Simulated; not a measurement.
# V2Mo2O8, PBE +U: a self-consistent calculation at fixed positions

Program: an electronic-structure code (development build), plane waves with its own PAW datasets. The cell is a known structure type with other elements put in, at an estimated volume. It was generated, and needn't be a real material.

## Input

Lengths are in Å, energies in eV and positions fractional. Keys for the starting density, mixing and convergence are left out.

```yaml
crystal:
  lattice:
    - [4.72419854, 0.0, 0.0]
    - [0.0, 5.50010958, 0.0]
    - [-0.12464486, 0.0, 4.76003158]
  atoms:
    - { symbol: V, position: [0.5, 0.6979, 0.25], spin: 2.0 }
    - { symbol: V, position: [0.5, 0.3021, 0.75], spin: -2.0 }
    - { symbol: Mo, position: [0.0, 0.1784, 0.25], spin: 2.0 }
    - { symbol: Mo, position: [0.0, 0.8216, 0.75], spin: -2.0 }
    - { symbol: O, position: [0.203, 0.096, 0.952], spin: 0.0 }
    - { symbol: O, position: [0.797, 0.096, 0.548], spin: 0.0 }
    - { symbol: O, position: [0.797, 0.904, 0.048], spin: 0.0 }
    - { symbol: O, position: [0.203, 0.904, 0.452], spin: 0.0 }
    - { symbol: O, position: [0.241, 0.371, 0.382], spin: 0.0 }
    - { symbol: O, position: [0.759, 0.371, 0.118], spin: 0.0 }
    - { symbol: O, position: [0.759, 0.629, 0.618], spin: 0.0 }
    - { symbol: O, position: [0.241, 0.629, 0.882], spin: 0.0 }
kpoints:
  mp_grid: { grid: [4, 3, 4], shift: [0.0, 0.0, 0.5] }
magnetization:
  spin_polarized: true
scf:
  occupations: { method: fermi_dirac }
hamiltonian:
  pseudopotentials: { kind: paw }
  xc: pbe
  hubbard:
    projectors: all-electron-ortho-atomic
    sites: [{ species: V, l: d, u: 5.09, j: 0.76 }]
basis:
  ecutwfc: 420
```

## Result

- Free energy: -20273.1480 eV per cell, -1689.4290 eV per atom (its zero depends on the PAW datasets)
- Energy extrapolated to zero smearing: -20273.1480 eV per cell
- Valence electrons: 102
- k-points at the start of the run: 16
- Spin: collinear
- Total spin moment of the cell: about 0.0 μB

Electrons near each atom are the smooth valence density's integral over a sphere (radii in Å: V 1.40, Mo 1.40, O 0.95). The spheres may overlap, only waves up to 11 Å⁻¹ are summed, and the values aren't ionic charges. The spin moments are the program's own, from other spheres that don't overlap.

| Atom | Electrons | Spin moment, μB |
|---|---|---|
| V 1 | 12.17 | 2.18 |
| V 2 | 12.17 | -2.18 |
| Mo 3 | 15.47 | -0.01 |
| Mo 4 | 15.47 | 0.01 |
| O 5 | 5.94 | 0.01 |
| O 6 | 5.94 | 0.01 |
| O 7 | 5.94 | -0.01 |
| O 8 | 5.94 | -0.01 |
| O 9 | 5.94 | 0.00 |
| O 10 | 5.94 | 0.00 |
| O 11 | 5.94 | 0.00 |
| O 12 | 5.94 | 0.00 |

Long-wave Fourier components of the smooth valence density, as its integral over the cell times exp(-iG·r), in electrons:

| h k l | d, Å | Re | Im |
|---|---|---|---|
| 0 1 0 | 5.500 | 5.71 | 0.00 |
| 1 0 0 | 4.723 | 7.41 | 0.00 |
| 0 1 1 | 3.599 | -4.58 | 0.00 |
| 0 1 -1 | 3.599 | 4.58 | 0.00 |
| 1 1 0 | 3.583 | 17.5 | 0.00 |
| 1 -1 0 | 3.583 | 17.5 | 0.00 |
| 1 1 -1 | 2.890 | 28.3 | 0.00 |
| 1 -1 -1 | 2.890 | -28.3 | 0.00 |
| 1 1 1 | 2.836 | -27.4 | 0.00 |
| 1 -1 1 | 2.836 | 27.4 | 0.00 |
| 0 2 0 | 2.750 | -15.9 | 0.00 |
| 0 2 1 | 2.381 | -3.23 | 0.00 |
| 0 2 -1 | 2.381 | 3.23 | 0.00 |
| 0 0 2 | 2.380 | -11.8 | 0.00 |

This state isn't known to be the ground state.
